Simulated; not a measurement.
# C2NH5, PBE: a self-consistent calculation at fixed positions

Program: an electronic-structure code (development build), plane waves with its own PAW datasets. The system is an isolated atom, molecule or cluster in a periodic box.

## Input

Lengths are in Å, energies in eV and positions fractional. Keys for the starting density, mixing and convergence are left out.

```yaml
crystal:
  lattice:
    - [11.099324, 0.0, 0.0]
    - [0.0, 11.291343, 0.0]
    - [0.0, 0.0, 13.600741]
  atoms:
    - { symbol: C, position: [0.564233591, 0.431666882, 0.431023048], spin: 2.0 }
    - { symbol: C, position: [0.517531015, 0.505995978, 0.517963631] }
    - { symbol: "N", position: [0.486449286, 0.429211563, 0.595528005] }
    - { symbol: H, position: [0.55185241, 0.479900139, 0.360547323] }
    - { symbol: H, position: [0.575034599, 0.570788437, 0.53348052] }
    - { symbol: H, position: [0.424965401, 0.549995922, 0.489563685] }
    - { symbol: H, position: [0.564691636, 0.430225895, 0.639452677] }
    - { symbol: H, position: [0.431562631, 0.473592995, 0.638471051] }
kpoints:
  mp_grid: { grid: [1, 1, 1], shift: [0.0, 0.0, 0.0] }
magnetization:
  spin_polarized: true
scf:
  occupations: { method: gaussian, width: 0.1506 }
hamiltonian:
  pseudopotentials: { kind: paw }
  xc: pbe
basis:
  ecutwfc: 420
```

## Result

- Free energy: -961.2236 eV per cell, -120.1530 eV per atom (its zero depends on the PAW datasets)
- Energy extrapolated to zero smearing: -961.2236 eV per cell
- Valence electrons: 18
- k-points at the start of the run: 1
- Spin: collinear
- Total spin moment of the cell: about 0.0 μB

Electrons near each atom are the smooth valence density's integral over a sphere (radii in Å: C 1.06, N 1.02, H 0.66). The spheres may overlap, only waves up to 11 Å⁻¹ are summed, and the values aren't ionic charges. The spin moments are the program's own, from other spheres that don't overlap.

| Atom | Electrons | Spin moment, μB |
|---|---|---|
| C 1 | 3.76 | 0.01 |
| C 2 | 4.83 | 0.00 |
| N 3 | 5.54 | 0.00 |
| H 4 | 0.85 | 0.00 |
| H 5 | 1.01 | 0.01 |
| H 6 | 0.75 | -0.03 |
| H 7 | 0.91 | 0.00 |
| H 8 | 1.05 | 0.00 |

Long-wave Fourier components of the smooth valence density, as its integral over the cell times exp(-iG·r), in electrons:

| h k l | d, Å | Re | Im |
|---|---|---|---|
| 0 0 1 | 13.601 | -15.3 | 2.39 |
| 0 1 0 | 11.291 | -16.1 | -3.77 |
| 1 0 0 | 11.099 | -16.6 | 1.81 |
| 0 1 1 | 8.688 | 14.5 | 0.81 |
| 0 1 -1 | 8.688 | 13.0 | 5.05 |
| 1 0 1 | 8.599 | 15.1 | -3.96 |
| 1 0 -1 | 8.599 | 13.1 | 0.79 |
| 1 1 0 | 7.915 | 15.4 | 1.91 |
| 1 -1 0 | 7.915 | 14.4 | -5.06 |
| 1 1 1 | 6.841 | -14.8 | 0.37 |
| 1 1 -1 | 6.841 | -11.5 | -3.02 |
| 1 -1 1 | 6.841 | -12.4 | 6.60 |
| 1 -1 -1 | 6.841 | -12.2 | 1.57 |
| 0 0 2 | 6.800 | 8.87 | -3.49 |

This state isn't known to be the ground state.
